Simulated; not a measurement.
# Cr2OBr2, HSE06: a self-consistent calculation at fixed positions

Program: an electronic-structure code (development build), plane waves with its own PAW datasets. The cell is a crystal's, with a point defect. It was generated, and needn't be a real material.

## Input

Lengths are in Å, energies in eV and positions fractional. Keys for the starting density, mixing and convergence are left out.

```yaml
crystal:
  lattice:
    - [3.892726, -0.000289, -0.000795]
    - [-0.000241, 3.231861, -0.008581]
    - [-0.001721, -0.022197, 8.38529]
  atoms:
    - { symbol: Cr, position: [0.313943, 0.265364, 0.098225], spin: 3.0 }
    - { symbol: Cr, position: [0.787548, 0.7477, 0.883298], spin: -3.0 }
    - { symbol: O, position: [0.747137, 0.177362, 0.031862] }
    - { symbol: Br, position: [0.301055, 0.757321, 0.31694] }
    - { symbol: Br, position: [0.791379, 0.23738, 0.690065] }
kpoints:
  mp_grid: { grid: [3, 3, 1], shift: [0, 0, 0] }
magnetization:
  spin_polarized: true
scf:
  occupations: { method: gaussian, width: 0.0266 }
hamiltonian:
  pseudopotentials: { kind: paw }
  xc: hse06
basis:
  ecutwfc: 420
```

## Result

The hybrid ran on the mesh above. Its free energy and density were then corrected to a 5×6×2 mesh, by adding the change that a PBE run showed between the two meshes.

- Free energy: -12893.2268 eV per cell, -2578.6454 eV per atom (its zero depends on the PAW datasets)
- Valence electrons: 48
- k-points at the start of the run: 5
- Spin: collinear
- Total spin moment of the cell: about 0.0 μB

Electrons near each atom are the smooth valence density's integral over a sphere (radii in Å: Cr 1.40, O 0.95, Br 1.40). The spheres may overlap, only waves up to 11 Å⁻¹ are summed, and the values aren't ionic charges. The spin moments are the program's own, from other spheres that don't overlap.

| Atom | Electrons | Spin moment, μB |
|---|---|---|
| Cr 1 | 13.54 | 2.59 |
| Cr 2 | 13.72 | -2.71 |
| O 3 | 5.82 | 0.03 |
| Br 4 | 6.17 | -0.08 |
| Br 5 | 6.35 | 0.02 |

Long-wave Fourier components of the smooth valence density, as its integral over the cell times exp(-iG·r), in electrons:

| h k l | d, Å | Re | Im |
|---|---|---|---|
| 0 0 1 | 8.385 | 21.2 | 0.14 |
| 0 0 2 | 4.193 | 3.30 | -1.14 |
| 1 0 0 | 3.893 | -2.02 | 5.83 |
| 1 0 -1 | 3.531 | 16.1 | -1.22 |
| 1 0 1 | 3.530 | -19.1 | 10.5 |
| 0 1 0 | 3.232 | 1.42 | -4.11 |
| 0 1 -1 | 3.021 | 8.08 | -4.78 |
| 0 1 1 | 3.010 | -6.12 | -4.54 |
| 1 0 -2 | 2.853 | 10.5 | -2.49 |
| 1 0 2 | 2.852 | -12.4 | 6.42 |
| 0 0 3 | 2.795 | 0.37 | -4.02 |
| 0 1 -2 | 2.566 | 21.7 | -4.92 |
| 0 1 2 | 2.553 | -19.2 | -5.14 |
| 1 -1 0 | 2.487 | 8.68 | -1.69 |

This state isn't known to be the ground state. A hybrid can settle in a wrong state on a partly filled d or f shell, so these values are doubtful.
